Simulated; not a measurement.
# PtSbMnH, HSE06: a self-consistent calculation at fixed positions

Program: an electronic-structure code (development build), plane waves with its own PAW datasets. The cell is a crystal's, with a point defect. It was generated, and needn't be a real material.

## Input

Lengths are in Å, energies in eV and positions fractional. Keys for the starting density, mixing and convergence are left out.

```yaml
crystal:
  lattice:
    - [-0.068985, 3.20113, 3.376815]
    - [3.171462, -0.017022, 3.324853]
    - [3.135773, 3.113479, 0.018666]
  atoms:
    - { symbol: Pt, position: [0.215006, 0.263731, 0.244885] }
    - { symbol: Sb, position: [0.952047, 0.017809, 0.04203] }
    - { symbol: Mn, position: [0.455138, 0.522909, 0.514614], spin: 4.5 }
    - { symbol: H, position: [0.794209, 0.762402, 0.734651] }
kpoints:
  mp_grid: { grid: [3, 3, 3], shift: [0, 0, 0] }
magnetization:
  spin_polarized: true
scf:
  occupations: { method: fermi_dirac }
hamiltonian:
  pseudopotentials: { kind: paw }
  xc: hse06
basis:
  ecutwfc: 420
```

## Result

The hybrid ran on the mesh above. Its free energy and density were then corrected to a 5×5×5 mesh, by adding the change that a PBE run showed between the two meshes.

- Free energy: -22927.8013 eV per cell, -5731.9503 eV per atom (its zero depends on the PAW datasets)
- Valence electrons: 49
- k-points at the start of the run: 14
- Spin: collinear
- Total spin moment of the cell: about 4.3 μB

Electrons near each atom are the smooth valence density's integral over a sphere (radii in Å: Pt 1.40, Sb 1.40, Mn 1.40, H 0.66). The spheres may overlap, only waves up to 11 Å⁻¹ are summed, and the values aren't ionic charges. The spin moments are the program's own, from other spheres that don't overlap.

| Atom | Electrons | Spin moment, μB |
|---|---|---|
| Pt 1 | 17.09 | 0.02 |
| Sb 2 | 13.03 | -0.04 |
| Mn 3 | 13.84 | 4.33 |
| H 4 | 0.51 | -0.25 |

Long-wave Fourier components of the smooth valence density, as its integral over the cell times exp(-iG·r), in electrons:

| h k l | d, Å | Re | Im |
|---|---|---|---|
| 1 0 0 | 3.810 | 1.90 | -12.1 |
| 0 1 0 | 3.731 | -2.17 | -11.6 |
| 1 1 1 | 3.700 | -3.54 | 10.6 |
| 0 0 1 | 3.672 | -1.15 | -13.6 |
| 1 1 0 | 3.341 | 7.68 | 1.97 |
| 0 1 1 | 3.187 | 6.76 | -5.30 |
| 1 0 1 | 3.164 | 7.84 | -0.38 |
| 2 1 1 | 2.322 | 22.8 | 7.12 |
| 1 0 -1 | 2.317 | 22.2 | 8.13 |
| 1 2 1 | 2.295 | 23.6 | -1.61 |
| 1 -1 0 | 2.283 | 21.9 | 8.49 |
| 0 1 -1 | 2.273 | 23.4 | -0.44 |
| 1 1 2 | 2.209 | 22.2 | -1.12 |
| 2 1 0 | 2.020 | -4.20 | 5.39 |

This state isn't known to be the ground state.
